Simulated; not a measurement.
# Mn2V2As2, PBE: a self-consistent calculation at fixed positions

Program: an electronic-structure code (development build), plane waves with its own PAW datasets. The cell matches entry 1008988 of the Crystallography Open Database, at 1.016 times its volume per atom.

## Input

Lengths are in Å, energies in eV and positions fractional. Keys for the starting density, mixing and convergence are left out.

```yaml
crystal:
  lattice:
    - [3.741753, 0.0, 0.0]
    - [0.0, 3.741753, 0.0]
    - [0.0, 0.0, 6.517407]
  atoms:
    - { symbol: Mn, position: [0.0, 0.5, 0.351] }
    - { symbol: Mn, position: [0.5, 0.0, 0.649] }
    - { symbol: V, position: [0.0, 0.0, 0.0] }
    - { symbol: V, position: [0.5, 0.5, 0.0] }
    - { symbol: As, position: [0.0, 0.5, 0.727] }
    - { symbol: As, position: [0.5, 0.0, 0.273] }
kpoints:
  mp_grid: { grid: [5, 5, 3], shift: [0.0, 0.0, 0.0] }
magnetization:
  spin_polarized: false
scf:
  occupations: { method: fermi_dirac }
  lower_state_search: "off"
hamiltonian:
  pseudopotentials: { kind: paw }
  xc: pbe
basis:
  ecutwfc: 420
```

## Result

- Free energy: -23334.9449 eV per cell, -3889.1575 eV per atom (its zero depends on the PAW datasets)
- Energy extrapolated to zero smearing: -23334.8102 eV per cell
- Valence electrons: 86
- k-points at the start of the run: 12
- Spin: not polarised

Electrons near each atom are the smooth valence density's integral over a sphere (radii in Å: Mn 1.40, V 1.40, As 1.40). The spheres may overlap, only waves up to 11 Å⁻¹ are summed, and the values aren't ionic charges.

| Atom | Electrons |
|---|---|
| Mn 1 | 14.35 |
| Mn 2 | 14.35 |
| V 3 | 12.37 |
| V 4 | 12.37 |
| As 5 | 14.38 |
| As 6 | 14.38 |

Long-wave Fourier components of the smooth valence density, as its integral over the cell times exp(-iG·r), in electrons:

| h k l | d, Å | Re | Im |
|---|---|---|---|
| 0 0 1 | 6.517 | 3.14 | 0.00 |
| 0 0 2 | 3.259 | -9.06 | 0.00 |
| 0 1 1 | 3.245 | 0.00 | -3.27 |
| 0 1 -1 | 3.245 | 0.00 | 3.27 |
| 1 0 1 | 3.245 | 0.00 | 3.27 |
| 1 0 -1 | 3.245 | 0.00 | -3.27 |
| 1 1 0 | 2.646 | -22.4 | 0.00 |
| 1 -1 0 | 2.646 | -22.4 | 0.00 |
| 0 1 2 | 2.457 | 0.00 | -12.2 |
| 0 1 -2 | 2.457 | 0.00 | 12.2 |
| 1 0 2 | 2.457 | 0.00 | 12.2 |
| 1 0 -2 | 2.457 | 0.00 | -12.2 |
| 1 1 1 | 2.451 | 27.2 | 0.00 |
| 1 1 -1 | 2.451 | 27.2 | 0.00 |

This state isn't known to be the ground state.
